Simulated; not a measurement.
# Dy4Si8Co4, a composed functional: a self-consistent calculation at fixed positions

Program: an electronic-structure code (development build), plane waves with its own PAW datasets. The cell is a slab in vacuum. It was generated, and needn't be a real material.

## Input

Lengths are in Å, energies in eV and positions fractional. Keys for the starting density, mixing and convergence are left out.

```yaml
crystal:
  lattice:
    - [4.048568, 0.0, 0.0]
    - [-0.014642, 8.592956, 0.0]
    - [0.0, 0.0, 24.5830061]
  atoms:
    - { symbol: Dy, position: [0.245614, 0.853448, 0.43759238] }
    - { symbol: Dy, position: [0.246604, 0.966913, 0.59959646] }
    - { symbol: Dy, position: [0.745721, 0.258996, 0.40119424] }
    - { symbol: Dy, position: [0.755426, 0.372852, 0.56356095] }
    - { symbol: Si, position: [0.755039, 0.575337, 0.46147336] }
    - { symbol: Si, position: [0.755442, 0.686553, 0.62352237] }
    - { symbol: Si, position: [0.257225, 0.537033, 0.37573975] }
    - { symbol: Si, position: [0.25097, 0.650576, 0.54432956] }
    - { symbol: Si, position: [0.267017, 0.19382, 0.49270871] }
    - { symbol: Si, position: [0.246489, 0.302259, 0.65423269] }
    - { symbol: Si, position: [0.758978, 0.917312, 0.34576732] }
    - { symbol: Si, position: [0.751514, 0.033268, 0.50821522] }
    - { symbol: Co, position: [0.759977, 0.662472, 0.3679455] }
    - { symbol: Co, position: [0.75693, 0.774121, 0.52908477] }
    - { symbol: Co, position: [0.240841, 0.451473, 0.47203309] }
    - { symbol: Co, position: [0.256085, 0.564019, 0.63310693] }
kpoints:
  mp_grid: { grid: [5, 2, 1], shift: [0.5, 0.0, 0.0] }
magnetization:
  spin_polarized: false
scf:
  occupations: { method: fermi_dirac, width: 0.0426 }
  lower_state_search: "off"
hamiltonian:
  pseudopotentials: { kind: paw }
  xc:
    exchange: { pbe: { weight: 1.0, kappa: 0.686, mu: 0.2775 } }
    correlation: pbesol
efield:
  axis: 3
  dipole_correction: true
  amplitude: -0.013
basis:
  ecutwfc: 420
```

## Result

- Free energy: -68482.8144 eV per cell, -4280.1759 eV per atom (its zero depends on the PAW datasets)
- Energy extrapolated to zero smearing: -68482.5312 eV per cell
- Valence electrons: 180
- k-points at the start of the run: 6
- Spin: not polarised

Electrons near each atom are the smooth valence density's integral over a sphere (radii in Å: Dy 1.40, Si 1.40, Co 1.39). The spheres may overlap, only waves up to 11 Å⁻¹ are summed, and the values aren't ionic charges.

| Atom | Electrons |
|---|---|
| Dy 1 | 17.90 |
| Dy 2 | 17.85 |
| Dy 3 | 17.84 |
| Dy 4 | 17.91 |
| Si 5 | 3.58 |
| Si 6 | 3.39 |
| Si 7 | 3.34 |
| Si 8 | 3.60 |
| Si 9 | 3.49 |
| Si 10 | 2.99 |
| Si 11 | 3.02 |
| Si 12 | 3.48 |
| Co 13 | 16.85 |
| Co 14 | 17.12 |
| Co 15 | 17.09 |
| Co 16 | 16.89 |

Long-wave Fourier components of the smooth valence density, as the integral over the cell of the density times exp(-iG·r), in electrons:

| h k l | d, Å | Re | Im |
|---|---|---|---|
| 0 0 1 | 24.583 | -150 | 0.56 |
| 0 0 2 | 12.291 | 78.7 | -0.74 |
| 0 1 0 | 8.593 | -24.7 | 21.2 |
| 0 0 3 | 8.194 | -5.29 | 0.47 |
| 0 1 1 | 8.112 | 20.5 | -17.8 |
| 0 1 -1 | 8.112 | 17.5 | -14.9 |
| 0 1 2 | 7.043 | -6.36 | 5.68 |
| 0 1 -2 | 7.043 | -6.02 | 4.89 |
| 0 0 4 | 6.146 | -36.7 | 0.01 |
| 0 1 3 | 5.930 | -7.34 | 6.10 |
| 0 1 -3 | 5.930 | -0.82 | 1.08 |
| 0 1 4 | 4.999 | 9.19 | -7.69 |
| 0 1 -4 | 4.999 | -0.94 | 0.34 |
| 0 0 5 | 4.917 | 39.4 | -0.34 |

This state isn't known to be the ground state. Spin polarisation was switched off, and a magnetic state may lie much lower.
